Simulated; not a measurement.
# CoMn3C, PBEsol +U with spin-orbit coupling: a self-consistent calculation at fixed positions

Program: an electronic-structure code (development build), plane waves with its own PAW datasets. The cell is a known structure type with other elements put in, at an estimated volume. It was generated, and needn't be a real material.

## Input

Lengths are in Å, energies in eV and positions fractional. Keys for the starting density, mixing and convergence are left out.

```yaml
crystal:
  lattice:
    - [3.72944924, 0.0, 0.0]
    - [0.0, 3.72944924, 0.0]
    - [0.0, 0.0, 3.72944924]
  atoms:
    - { symbol: Co, position: [0.0, 0.0, 0.0], spin: 3, spin_axis: [0.51997, 0.52039, -0.67737] }
    - { symbol: Mn, position: [0.0, 0.5, 0.5], spin: 4.5, spin_axis: [0.51997, 0.52039, -0.67737] }
    - { symbol: Mn, position: [0.5, 0.0, 0.5], spin: 4.5, spin_axis: [0.51997, 0.52039, -0.67737] }
    - { symbol: Mn, position: [0.5, 0.5, 0.0], spin: 4.5, spin_axis: [0.51997, 0.52039, -0.67737] }
    - { symbol: C, position: [0.5, 0.5, 0.5] }
kpoints:
  mp_grid: { grid: [5, 5, 5], shift: [0.5, 0.5, 0.5] }
magnetization:
  noncollinear: true
  spin_orbit: true
scf:
  occupations: { method: fermi_dirac }
hamiltonian:
  pseudopotentials: { kind: paw_fr }
  xc: pbesol
  hubbard:
    projectors: all-electron-ortho-atomic
    sites:
      - { species: Co, l: d, u_eff: 6.2 }
      - { species: Mn, l: d, u_eff: 5.66 }
basis:
  ecutwfc: 420
```

## Result

- Free energy: -16932.1964 eV per cell, -3386.4393 eV per atom (its zero depends on the PAW datasets)
- Energy extrapolated to zero smearing: -16932.1763 eV per cell
- Valence electrons: 66
- k-points at the start of the run: 63
- Spin: spinor wavefunctions
- Total spin moment of the cell: about (-2.4, 0.8, -0.4) μB

Electrons near each atom are the smooth valence density's integral over a sphere (radii in Å: Co 1.39, Mn 1.40, C 1.06). The spheres may overlap, only waves up to 11 Å⁻¹ are summed, and the values aren't ionic charges. The spin moments are the program's own, under a smooth weight round each atom that overlaps its neighbours', so an atom can show some of a neighbour's spin and they needn't add up to the total.

| Atom | Electrons | Spin moment (x, y, z), μB |
|---|---|---|
| Co 1 | 16.80 | -1.62, 0.54, -0.23 |
| Mn 2 | 15.37 | 3.15, -1.03, 0.45 |
| Mn 3 | 15.38 | -2.57, -1.80, -1.34 |
| Mn 4 | 15.38 | -1.28, 3.07, 0.77 |
| C 5 | 4.70 | -0.09, 0.03, -0.01 |

Eigenvalues of the Hubbard occupation matrices (spin and orbital together):

- Co 1 3d: 0.06 0.07 0.94 0.94 0.95 0.96 0.97 0.97 0.97 0.98
- Mn 2 3d: 0.05 0.07 0.12 0.12 0.53 0.83 0.96 0.96 0.96 0.98
- Mn 3 3d: 0.07 0.07 0.11 0.12 0.47 0.86 0.96 0.96 0.97 0.98
- Mn 4 3d: 0.07 0.07 0.11 0.12 0.47 0.86 0.96 0.96 0.97 0.98

Long-wave Fourier components of the smooth valence density, as its integral over the cell times exp(-iG·r), in electrons:

| h k l | d, Å | Re | Im |
|---|---|---|---|
| 0 0 1 | 3.729 | -0.71 | 0.00 |
| 0 1 0 | 3.729 | -0.71 | 0.00 |
| 1 0 0 | 3.729 | -0.74 | 0.00 |
| 0 1 1 | 2.637 | 4.38 | 0.00 |
| 0 1 -1 | 2.637 | 4.38 | 0.00 |
| 1 0 1 | 2.637 | 4.39 | 0.00 |
| 1 0 -1 | 2.637 | 4.39 | 0.00 |
| 1 1 0 | 2.637 | 4.39 | 0.00 |
| 1 -1 0 | 2.637 | 4.39 | 0.00 |
| 1 1 1 | 2.153 | 32.8 | 0.00 |
| 1 1 -1 | 2.153 | 32.8 | 0.00 |
| 1 -1 1 | 2.153 | 32.8 | 0.00 |
| 1 -1 -1 | 2.153 | 32.8 | 0.00 |
| 0 0 2 | 1.865 | 31.0 | 0.00 |

This state isn't known to be the ground state.
